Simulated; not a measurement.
# Sb2O8Li5, PBEsol: a self-consistent calculation at fixed positions

Program: an electronic-structure code (development build), plane waves with its own PAW datasets. The cell is a crystal's, with a point defect. It was generated, and needn't be a real material.

## Input

Lengths are in Å, energies in eV and positions fractional. Keys for the starting density, mixing and convergence are left out.

```yaml
crystal:
  lattice:
    - [5.163195, 0.035993, -0.027399]
    - [0.042525, 5.934813, -0.126053]
    - [-1.689444, -0.112237, 4.786297]
  atoms:
    - { symbol: Sb, position: [0.002464, 0.141935, 0.260448] }
    - { symbol: Sb, position: [0.997216, 0.844272, 0.753894] }
    - { symbol: O, position: [0.228041, 0.101919, 0.999696] }
    - { symbol: O, position: [0.795176, 0.093611, 0.489234] }
    - { symbol: O, position: [0.802524, 0.902237, 0.003777] }
    - { symbol: O, position: [0.221502, 0.892758, 0.500479] }
    - { symbol: O, position: [0.750232, 0.366891, 0.023425] }
    - { symbol: O, position: [0.253385, 0.358615, 0.486856] }
    - { symbol: O, position: [0.241869, 0.651445, 0.987236] }
    - { symbol: O, position: [0.743631, 0.651023, 0.508715] }
    - { symbol: Li, position: [0.996769, 0.633039, 0.241915] }
    - { symbol: Li, position: [0.992762, 0.369823, 0.727331] }
    - { symbol: Li, position: [0.502457, 0.86412, 0.251625] }
    - { symbol: Li, position: [0.513187, 0.436189, 0.243045] }
    - { symbol: Li, position: [0.515395, 0.589593, 0.742243] }
kpoints:
  mp_grid: { grid: [4, 3, 4], shift: [0.5, 0.5, 0.5] }
magnetization:
  spin_polarized: false
scf:
  occupations: { method: fermi_dirac }
  lower_state_search: "off"
hamiltonian:
  pseudopotentials: { kind: paw }
  xc: pbesol
total_charge: -2
basis:
  ecutwfc: 420
```

## Result

- Free energy: -18304.3752 eV per cell, -1220.2917 eV per atom (its zero depends on the PAW datasets)
- Energy extrapolated to zero smearing: -18304.3449 eV per cell
- Valence electrons: 95
- k-points at the start of the run: 24
- Spin: not polarised

Electrons near each atom are the smooth valence density's integral over a sphere (radii in Å: Sb 1.40, O 0.95, Li 1.40). The spheres may overlap, only waves up to 11 Å⁻¹ are summed, and the values aren't ionic charges.

| Atom | Electrons |
|---|---|
| Sb 1 | 14.57 |
| Sb 2 | 14.74 |
| O 3 | 5.78 |
| O 4 | 5.89 |
| O 5 | 5.92 |
| O 6 | 5.80 |
| O 7 | 5.74 |
| O 8 | 5.78 |
| O 9 | 5.86 |
| O 10 | 5.87 |
| Li 11 | 3.64 |
| Li 12 | 3.39 |
| Li 13 | 3.67 |
| Li 14 | 3.63 |
| Li 15 | 3.42 |

Long-wave Fourier components of the smooth valence density, as its integral over the cell times exp(-iG·r), in electrons:

| h k l | d, Å | Re | Im |
|---|---|---|---|
| 0 1 0 | 5.930 | 13.0 | 3.71 |
| 1 0 0 | 4.860 | 25.9 | 0.18 |
| 0 0 1 | 4.774 | -0.75 | -3.30 |
| 1 0 -1 | 4.184 | -0.55 | -2.11 |
| 0 1 -1 | 3.798 | 15.0 | 2.48 |
| 1 -1 0 | 3.760 | 15.8 | 0.20 |
| 1 1 0 | 3.757 | 15.0 | -1.43 |
| 0 1 1 | 3.644 | -15.2 | -1.23 |
| 1 1 -1 | 3.479 | 16.3 | 1.10 |
| 1 -1 -1 | 3.362 | -16.7 | -3.65 |
| 0 2 0 | 2.965 | -2.37 | 1.61 |
| 1 0 1 | 2.945 | 0.53 | 1.56 |
| 1 -1 1 | 2.666 | 5.94 | -1.90 |
| 1 1 1 | 2.610 | -6.64 | 1.09 |

This state isn't known to be the ground state.
